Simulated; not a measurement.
# KYbS2, a composed functional: a self-consistent calculation at fixed positions

Program: an electronic-structure code (development build), plane waves with its own PAW datasets. The cell is strained, with displaced atoms. It was generated, and needn't be a real material.

## Input

Lengths are in Å, energies in eV and positions fractional. Keys for the starting density, mixing and convergence are left out.

```yaml
crystal:
  lattice:
    - [4.080812, -0.011481, -0.017237]
    - [-2.050349, 3.512705, 0.005359]
    - [-0.025003, -2.344879, 7.223331]
  atoms:
    - { symbol: K, position: [0.008813, 0.001695, 0.006265] }
    - { symbol: Yb, position: [0.470951, 0.963212, 0.503096] }
    - { symbol: S, position: [0.205156, 0.423072, 0.688472] }
    - { symbol: S, position: [0.820342, 0.585464, 0.313858] }
kpoints:
  mp_grid: { grid: [5, 5, 3], shift: [0.0, 0.0, 0.0] }
magnetization:
  spin_polarized: false
scf:
  occupations: { method: fermi_dirac }
  lower_state_search: "off"
hamiltonian:
  pseudopotentials: { kind: paw }
  xc: { exchange: slater, correlation: pbe }
basis:
  ecutwfc: 420
```

## Result

- Free energy: -16666.5456 eV per cell, -4166.6364 eV per atom (its zero depends on the PAW datasets)
- Energy extrapolated to zero smearing: -16666.4425 eV per cell
- Valence electrons: 45
- k-points at the start of the run: 38
- Spin: not polarised

Electrons near each atom are the smooth valence density's integral over a sphere (radii in Å: K 1.40, Yb 1.40, S 1.32). The spheres may overlap, only waves up to 11 Å⁻¹ are summed, and the values aren't ionic charges.

| Atom | Electrons |
|---|---|
| K 1 | 7.83 |
| Yb 2 | 22.08 |
| S 3 | 5.26 |
| S 4 | 5.29 |

Long-wave Fourier components of the smooth valence density, as its integral over the cell times exp(-iG·r), in electrons:

| h k l | d, Å | Re | Im |
|---|---|---|---|
| 0 0 1 | 7.221 | -18.3 | 0.15 |
| 0 0 2 | 3.611 | 18.9 | -1.09 |
| 1 -1 0 | 3.493 | -11.0 | 0.55 |
| 1 0 0 | 3.468 | -9.32 | -3.72 |
| 0 1 -1 | 3.463 | -12.2 | -4.21 |
| 1 -1 1 | 3.355 | 16.8 | -1.27 |
| 1 0 -1 | 3.355 | 16.3 | 3.88 |
| 0 1 0 | 3.334 | 17.0 | 4.08 |
| 1 -1 -1 | 2.970 | 25.6 | -0.70 |
| 0 1 -2 | 2.946 | 25.4 | 4.59 |
| 1 0 1 | 2.939 | 24.4 | 1.83 |
| 1 0 -2 | 2.743 | -8.70 | -3.44 |
| 1 -1 2 | 2.731 | -8.22 | 0.61 |
| 0 1 1 | 2.723 | -7.09 | -3.61 |

This state isn't known to be the ground state.
